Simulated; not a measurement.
# Hf2V4, r2SCAN: a self-consistent calculation at fixed positions

Program: an electronic-structure code (development build), plane waves with its own PAW datasets. The cell is strained, with displaced atoms. It was generated, and needn't be a real material.

## Input

Lengths are in Å, energies in eV and positions fractional. Keys for the starting density, mixing and convergence are left out.

```yaml
crystal:
  lattice:
    - [-0.019012, 3.617953, 3.647991]
    - [3.79686, -0.057049, 3.686028]
    - [3.807177, 3.666307, -0.067366]
  atoms:
    - { symbol: Hf, position: [0.028151, 0.98061, 0.004826] }
    - { symbol: Hf, position: [0.258146, 0.253542, 0.238806] }
    - { symbol: V, position: [0.64731, 0.622767, 0.616161] }
    - { symbol: V, position: [0.132422, 0.618676, 0.629032] }
    - { symbol: V, position: [0.627507, 0.638987, 0.134296] }
    - { symbol: V, position: [0.618146, 0.117147, 0.642401] }
kpoints:
  mp_grid: { grid: [4, 4, 4], shift: [0.5, 0.0, 0.0] }
magnetization:
  spin_polarized: false
scf:
  occupations: { method: fermi_dirac }
  lower_state_search: "off"
hamiltonian:
  pseudopotentials: { kind: paw }
  xc: r2scan
basis:
  ecutwfc: 500
```

## Result

- Free energy: -43134.0399 eV per cell, -7189.0067 eV per atom (its zero depends on the PAW datasets)
- Energy extrapolated to zero smearing: -43133.8278 eV per cell
- Valence electrons: 104
- k-points at the start of the run: 32
- Spin: not polarised

Electrons near each atom are the smooth valence density's integral over a sphere (radii in Å: Hf 1.40, V 1.40). The spheres may overlap, only waves up to 11 Å⁻¹ are summed, and the values aren't ionic charges.

| Atom | Electrons |
|---|---|
| Hf 1 | 23.93 |
| Hf 2 | 23.91 |
| V 3 | 12.33 |
| V 4 | 12.33 |
| V 5 | 12.32 |
| V 6 | 12.30 |

Long-wave Fourier components of the smooth valence density, as its integral over the cell times exp(-iG·r), in electrons:

| h k l | d, Å | Re | Im |
|---|---|---|---|
| 0 0 1 | 4.352 | 8.12 | -6.92 |
| 0 1 0 | 4.336 | 6.46 | -3.25 |
| 1 0 0 | 4.275 | 5.55 | -9.67 |
| 1 1 1 | 4.246 | 5.44 | 5.71 |
| 0 1 1 | 3.811 | 2.80 | 0.77 |
| 1 1 0 | 3.700 | -3.03 | 0.45 |
| 1 0 1 | 3.670 | -0.46 | -4.41 |
| 1 0 -1 | 2.665 | 31.4 | -4.73 |
| 1 -1 0 | 2.647 | 30.9 | -5.02 |
| 1 2 1 | 2.644 | 31.4 | -1.45 |
| 0 1 -1 | 2.643 | 31.5 | 0.15 |
| 1 1 2 | 2.640 | 31.6 | -0.40 |
| 2 1 1 | 2.569 | 30.5 | -3.85 |
| 0 1 2 | 2.294 | 21.2 | 24.3 |

This state isn't known to be the ground state.
